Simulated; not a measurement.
# Na5SCoO2, PBE: a self-consistent calculation at fixed positions

Program: an electronic-structure code (development build), plane waves with its own PAW datasets. The cell is a slab in vacuum. It was generated, and needn't be a real material.

## Input

Lengths are in Å, energies in eV and positions fractional. Keys for the starting density, mixing and convergence are left out.

```yaml
crystal:
  lattice:
    - [4.412349, 0.0, 0.0]
    - [0.055162, 4.527614, 0.0]
    - [0.0, 0.0, 23.519723]
  atoms:
    - { symbol: Na, position: [0.96233, 0.035556, 0.53806448] }
    - { symbol: S, position: [0.450402, 0.509166, 0.54365313] }
    - { symbol: Na, position: [0.976787, 0.511538, 0.45681818] }
    - { symbol: Na, position: [0.474059, 0.001193, 0.44702163] }
    - { symbol: Na, position: [0.990447, 0.485764, 0.62545722] }
    - { symbol: Na, position: [0.455588, 0.011116, 0.61934969] }
    - { symbol: Co, position: [0.981666, 0.980155, 0.36139881] }
    - { symbol: O, position: [0.988926, 0.019094, 0.43708889] }
    - { symbol: O, position: [0.9544, 0.012341, 0.63860119] }
kpoints:
  mp_grid: { grid: [4, 4, 1], shift: [0.0, 0.0, 0.0] }
magnetization:
  spin_polarized: false
scf:
  occupations: { method: fermi_dirac, width: 0.0857 }
  lower_state_search: "off"
hamiltonian:
  pseudopotentials: { kind: paw }
  xc: pbe
efield:
  axis: 3
  dipole_correction: true
  amplitude: -0.102
basis:
  ecutwfc: 420
```

## Result

- Free energy: -14595.0080 eV per cell, -1621.6676 eV per atom (its zero depends on the PAW datasets)
- Energy extrapolated to zero smearing: -14594.7967 eV per cell
- Valence electrons: 80
- k-points at the start of the run: 10
- Spin: not polarised

Electrons near each atom are the smooth valence density's integral over a sphere (radii in Å: Na 1.40, S 1.32, Co 1.39, O 0.95). The spheres may overlap, only waves up to 11 Å⁻¹ are summed, and the values aren't ionic charges.

| Atom | Electrons |
|---|---|
| Na 1 | 8.35 |
| S 2 | 5.27 |
| Na 3 | 8.39 |
| Na 4 | 8.45 |
| Na 5 | 8.42 |
| Na 6 | 8.45 |
| Co 7 | 16.44 |
| O 8 | 5.65 |
| O 9 | 5.52 |

Long-wave Fourier components of the smooth valence density, as its integral over the cell times exp(-iG·r), in electrons:

| h k l | d, Å | Re | Im |
|---|---|---|---|
| 0 0 1 | 23.520 | -64.5 | 0.24 |
| 0 0 2 | 11.760 | 27.9 | 0.11 |
| 0 0 3 | 7.840 | 7.75 | -1.79 |
| 0 0 4 | 5.880 | -23.7 | 5.22 |
| 0 0 5 | 4.704 | 16.5 | -9.72 |
| 0 1 0 | 4.528 | 28.5 | -1.44 |
| 0 1 1 | 4.446 | -18.2 | -7.30 |
| 0 1 -1 | 4.446 | -23.7 | 10.3 |
| 1 0 0 | 4.412 | 28.7 | 2.30 |
| 1 0 1 | 4.336 | -19.9 | -8.95 |
| 1 0 -1 | 4.336 | -22.1 | 5.82 |
| 0 1 2 | 4.225 | -0.40 | 10.4 |
| 0 1 -2 | 4.225 | 7.15 | -13.5 |
| 1 0 2 | 4.131 | 1.95 | 10.2 |

This state isn't known to be the ground state.
